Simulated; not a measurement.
# Al2CaSe4, a composed functional: a self-consistent calculation at fixed positions

Program: an electronic-structure code (development build), plane waves with its own PAW datasets. The cell is a known structure type with other elements put in, then strained and with its atoms displaced. It was generated, and needn't be a real material.

## Input

Lengths are in Å, energies in eV and positions fractional. Keys for the starting density, mixing and convergence are left out.

```yaml
crystal:
  lattice:
    - [-0.010678, 5.583108, 0.007107]
    - [5.565946, -0.010678, -0.002701]
    - [2.780175, 2.779529, -5.221269]
  atoms:
    - { symbol: Al, position: [0.792013, 0.294486, 0.470913] }
    - { symbol: Ca, position: [0.034906, 0.005124, 0.997737] }
    - { symbol: Se, position: [0.397664, 0.412349, 0.717357] }
    - { symbol: Se, position: [0.584368, 0.132391, 0.264171] }
    - { symbol: Se, position: [0.888233, 0.855862, 0.706603] }
    - { symbol: Se, position: [0.13777, 0.625433, 0.256996] }
    - { symbol: Al, position: [0.509393, 0.50863, 0.98322] }
kpoints:
  mp_grid: { grid: [4, 4, 4], shift: [0.0, 0.5, 0.0] }
magnetization:
  spin_polarized: false
scf:
  occupations: { method: fermi_dirac }
  lower_state_search: "off"
hamiltonian:
  pseudopotentials: { kind: paw }
  xc: { exchange: r2scan, correlation: pbesol }
basis:
  ecutwfc: 500
```

## Result

- Free energy: -24853.7612 eV per cell, -3550.5373 eV per atom (its zero depends on the PAW datasets)
- Energy extrapolated to zero smearing: -24853.7612 eV per cell
- Valence electrons: 80
- k-points at the start of the run: 32
- Spin: not polarised

Electrons near each atom are the smooth valence density's integral over a sphere (radii in Å: Al 1.40, Ca 1.40, Se 1.40). The spheres may overlap, only waves up to 11 Å⁻¹ are summed, and the values aren't ionic charges.

| Atom | Electrons |
|---|---|
| Al 1 | 2.40 |
| Ca 2 | 8.87 |
| Se 3 | 15.38 |
| Se 4 | 15.27 |
| Se 5 | 15.27 |
| Se 6 | 15.51 |
| Al 7 | 2.44 |

Long-wave Fourier components of the smooth valence density, as the integral over the cell of the density times exp(-iG·r), in electrons:

| h k l | d, Å | Re | Im |
|---|---|---|---|
| 0 0 1 | 5.223 | -0.58 | -0.71 |
| 1 0 0 | 4.929 | 2.87 | -2.98 |
| 1 0 1 | 4.919 | 1.97 | -1.68 |
| 0 1 1 | 4.914 | 2.22 | -2.56 |
| 0 1 0 | 4.910 | 2.08 | 1.62 |
| 1 -1 0 | 3.949 | 7.00 | -5.51 |
| 1 1 1 | 3.934 | 7.30 | -3.02 |
| 1 -1 -1 | 3.154 | 4.33 | -44.7 |
| 1 -1 1 | 3.147 | 1.70 | 43.7 |
| 1 1 0 | 3.144 | 8.97 | 42.5 |
| 1 1 2 | 3.141 | 11.8 | -44.7 |
| 1 0 -1 | 2.958 | 8.14 | -3.85 |
| 0 1 2 | 2.953 | 11.4 | -1.47 |
| 1 0 2 | 2.951 | 9.00 | 0.17 |

This state isn't known to be the ground state.
